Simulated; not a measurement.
# Ta2O6SrLi2, a composed functional: a self-consistent calculation at fixed positions

Program: an electronic-structure code (development build), plane waves with its own PAW datasets. The cell is a crystal's, with a point defect. It was generated, and needn't be a real material.

## Input

Lengths are in Å, energies in eV and positions fractional. Keys for the starting density, mixing and convergence are left out.

```yaml
crystal:
  lattice:
    - [0.007179, 4.165336, -0.01389]
    - [3.94677, 0.007179, -0.052293]
    - [2.09745, 2.118257, -9.332886]
  atoms:
    - { symbol: Ta, position: [0.383185, 0.380183, 0.226607] }
    - { symbol: Ta, position: [0.615985, 0.602024, 0.771921] }
    - { symbol: O, position: [0.281993, 0.27363, 0.436348] }
    - { symbol: O, position: [0.726579, 0.711368, 0.55985] }
    - { symbol: O, position: [0.593687, 0.102568, 0.801277] }
    - { symbol: O, position: [0.10924, 0.60199, 0.794152] }
    - { symbol: O, position: [0.398357, 0.875876, 0.209053] }
    - { symbol: O, position: [0.887496, 0.416358, 0.206834] }
    - { symbol: Sr, position: [0.004728, 0.994171, 0.001361] }
    - { symbol: Li, position: [0.757996, 0.239655, 0.505872] }
    - { symbol: Li, position: [0.252529, 0.751074, 0.499289] }
kpoints:
  mp_grid: { grid: [5, 5, 2], shift: [0.5, 0.5, 0.5] }
magnetization:
  spin_polarized: false
scf:
  occupations: { method: gaussian, width: 0.0622 }
  lower_state_search: "off"
hamiltonian:
  pseudopotentials: { kind: paw }
  xc:
    exchange: { pbe: { weight: 1.0, kappa: 0.605, mu: 0.2774 } }
    correlation: lda
basis:
  ecutwfc: 420
```

## Result

- Free energy: -27684.1225 eV per cell, -2516.7384 eV per atom (its zero depends on the PAW datasets)
- Energy extrapolated to zero smearing: -27684.1158 eV per cell
- Valence electrons: 78
- k-points at the start of the run: 25
- Spin: not polarised

Electrons near each atom are the smooth valence density's integral over a sphere (radii in Å: Ta 1.40, O 0.95, Sr 1.40, Li 1.40). The spheres may overlap, only waves up to 11 Å⁻¹ are summed, and the values aren't ionic charges.

| Atom | Electrons |
|---|---|
| Ta 1 | 11.53 |
| Ta 2 | 11.48 |
| O 3 | 5.72 |
| O 4 | 5.71 |
| O 5 | 5.81 |
| O 6 | 5.73 |
| O 7 | 5.82 |
| O 8 | 5.73 |
| Sr 9 | 8.07 |
| Li 10 | 3.05 |
| Li 11 | 3.04 |

Long-wave Fourier components of the smooth valence density, as its integral over the cell times exp(-iG·r), in electrons:

| h k l | d, Å | Re | Im |
|---|---|---|---|
| 0 0 1 | 9.297 | 2.46 | -0.23 |
| 0 0 2 | 4.649 | -16.6 | 0.42 |
| 1 0 1 | 4.070 | -8.77 | -0.17 |
| 1 0 0 | 4.059 | -8.68 | -0.31 |
| 0 1 1 | 3.881 | -7.38 | 0.08 |
| 0 1 0 | 3.839 | -9.25 | 0.45 |
| 1 0 2 | 3.468 | 19.4 | -0.35 |
| 1 0 -1 | 3.446 | 17.8 | -0.21 |
| 0 1 2 | 3.369 | 19.9 | 0.72 |
| 0 1 -1 | 3.290 | 16.5 | 0.22 |
| 0 0 3 | 3.099 | -21.9 | 0.58 |
| 1 1 1 | 2.869 | 4.37 | 1.06 |
| 1 -1 0 | 2.860 | 4.40 | -1.62 |
| 1 0 3 | 2.783 | 7.25 | -0.72 |

This state isn't known to be the ground state.
